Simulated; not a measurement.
# Na4Ag2As2, r2SCAN: a self-consistent calculation at fixed positions

Program: an electronic-structure code (development build), plane waves with its own PAW datasets. The cell is a crystal's, with a point defect. It was generated, and needn't be a real material.

## Input

Lengths are in Å, energies in eV and positions fractional. Keys for the starting density, mixing and convergence are left out.

```yaml
crystal:
  lattice:
    - [4.341105, 3.625031, 0.034606]
    - [4.363585, -3.651879, 0.006585]
    - [-0.026195, -0.021282, -5.542762]
  atoms:
    - { symbol: Na, position: [0.681982, 0.957341, 0.71727] }
    - { symbol: Ag, position: [0.313463, 0.028287, 0.223994] }
    - { symbol: Na, position: [0.963203, 0.684084, 0.278085] }
    - { symbol: Na, position: [0.034439, 0.314462, 0.776899] }
    - { symbol: Na, position: [0.509593, 0.50298, 0.004787] }
    - { symbol: Ag, position: [0.496196, 0.488871, 0.501721] }
    - { symbol: As, position: [0.224721, 0.790564, 0.750084] }
    - { symbol: As, position: [0.78853, 0.210441, 0.253984] }
kpoints:
  mp_grid: { grid: [3, 3, 3], shift: [0.0, 0.0, 0.0] }
magnetization:
  spin_polarized: false
scf:
  occupations: { method: tetrahedron }
  lower_state_search: "off"
hamiltonian:
  pseudopotentials: { kind: paw }
  xc: r2scan
basis:
  ecutwfc: 500
```

## Result

- Free energy: -30893.4090 eV per cell, -3861.6761 eV per atom (its zero depends on the PAW datasets)
- Valence electrons: 104
- k-points at the start of the run: 14
- Spin: not polarised

Electrons near each atom are the smooth valence density's integral over a sphere (radii in Å: Na 1.40, Ag 1.40, As 1.40). The spheres may overlap, only waves up to 11 Å⁻¹ are summed, and the values aren't ionic charges.

| Atom | Electrons |
|---|---|
| Na 1 | 8.28 |
| Ag 2 | 17.88 |
| Na 3 | 8.27 |
| Na 4 | 8.27 |
| Na 5 | 8.63 |
| Ag 6 | 18.19 |
| As 7 | 14.09 |
| As 8 | 14.10 |

Long-wave Fourier components of the smooth valence density, as the integral over the cell of the density times exp(-iG·r), in electrons:

| h k l | d, Å | Re | Im |
|---|---|---|---|
| 0 1 0 | 5.600 | -0.17 | -1.91 |
| 1 0 0 | 5.566 | -13.6 | -8.17 |
| 0 0 1 | 5.543 | -8.02 | -8.69 |
| 1 1 0 | 4.352 | 25.4 | -7.56 |
| 1 0 -1 | 3.951 | 0.59 | -5.52 |
| 0 1 -1 | 3.940 | 22.5 | 5.64 |
| 0 1 1 | 3.939 | -5.86 | -8.98 |
| 1 0 1 | 3.904 | 13.4 | -1.80 |
| 1 -1 0 | 3.638 | -6.04 | -7.04 |
| 1 1 -1 | 3.439 | -2.74 | -9.83 |
| 1 1 1 | 3.407 | -11.7 | -3.68 |
| 1 -1 -1 | 3.052 | 16.7 | -2.22 |
| 1 -1 1 | 3.031 | -29.0 | 0.37 |
| 0 2 0 | 2.800 | 9.65 | 0.62 |

This state isn't known to be the ground state.
